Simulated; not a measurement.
# Te8Au2Ag2, a composed functional: a self-consistent calculation at fixed positions

Program: an electronic-structure code (development build), plane waves with its own PAW datasets. The cell is a crystal's, with a point defect. It was generated, and needn't be a real material.

## Input

Lengths are in Å, energies in eV and positions fractional. Keys for the starting density, mixing and convergence are left out.

```yaml
crystal:
  lattice:
    - [-3.102127, -0.065664, 8.344017]
    - [0.015017, 4.533995, -0.029968]
    - [-9.090579, -0.029967, -0.023048]
  atoms:
    - { symbol: Te, position: [0.009091, 0.063159, 0.705383] }
    - { symbol: Te, position: [0.510916, 0.027733, 0.806142] }
    - { symbol: Te, position: [0.998583, 0.957643, 0.301497] }
    - { symbol: Au, position: [0.49439, 0.998389, 0.213342] }
    - { symbol: Au, position: [0.998542, 0.974762, 0.997423] }
    - { symbol: Te, position: [0.50216, 0.010118, 0.496895] }
    - { symbol: Ag, position: [0.251347, 0.413855, 0.26942] }
    - { symbol: Ag, position: [0.752866, 0.573212, 0.751183] }
    - { symbol: Te, position: [0.24669, 0.465498, 0.944552] }
    - { symbol: Te, position: [0.265392, 0.413904, 0.529777] }
    - { symbol: Te, position: [0.760155, 0.576156, 0.038649] }
    - { symbol: Te, position: [0.726567, 0.552952, 0.456982] }
kpoints:
  mp_grid: { grid: [2, 4, 2], shift: [0.5, 0.5, 0.0] }
magnetization:
  spin_polarized: false
scf:
  occupations: { method: fermi_dirac }
  lower_state_search: "off"
hamiltonian:
  pseudopotentials: { kind: paw }
  xc:
    exchange: { pbe: { weight: 1.0, kappa: 1.039, mu: 0.1634 } }
    correlation: lyp
basis:
  ecutwfc: 420
```

## Result

- Free energy: -96601.2364 eV per cell, -8050.1030 eV per atom (its zero depends on the PAW datasets)
- Energy extrapolated to zero smearing: -96601.1554 eV per cell
- Valence electrons: 204
- k-points at the start of the run: 8
- Spin: not polarised

Electrons near each atom are the smooth valence density's integral over a sphere (radii in Å: Te 1.40, Au 1.40, Ag 1.40). The spheres may overlap, only waves up to 11 Å⁻¹ are summed, and the values aren't ionic charges.

| Atom | Electrons |
|---|---|
| Te 1 | 14.08 |
| Te 2 | 14.03 |
| Te 3 | 14.02 |
| Au 4 | 17.77 |
| Au 5 | 17.84 |
| Te 6 | 14.21 |
| Ag 7 | 18.13 |
| Ag 8 | 18.06 |
| Te 9 | 13.95 |
| Te 10 | 14.24 |
| Te 11 | 14.04 |
| Te 12 | 14.08 |

Long-wave Fourier components of the smooth valence density, as its integral over the cell times exp(-iG·r), in electrons:

| h k l | d, Å | Re | Im |
|---|---|---|---|
| 0 0 1 | 8.529 | 0.91 | -2.89 |
| 1 0 0 | 8.351 | -2.09 | -0.05 |
| 1 0 1 | 7.378 | -2.02 | 8.27 |
| 1 0 -1 | 5.143 | 36.8 | -1.49 |
| 0 1 0 | 4.534 | 5.20 | -2.25 |
| 1 0 2 | 4.477 | 8.94 | -0.36 |
| 2 0 1 | 4.399 | 7.81 | -1.05 |
| 0 0 2 | 4.264 | -4.53 | 10.7 |
| 2 0 0 | 4.176 | -0.55 | -1.10 |
| 1 -1 0 | 4.007 | 31.9 | -4.37 |
| 0 1 -1 | 4.006 | 5.40 | 13.2 |
| 0 1 1 | 4.000 | 3.53 | 3.93 |
| 1 1 0 | 3.962 | -31.2 | 3.39 |
| 1 -1 1 | 3.885 | 15.2 | -0.98 |

This state isn't known to be the ground state.
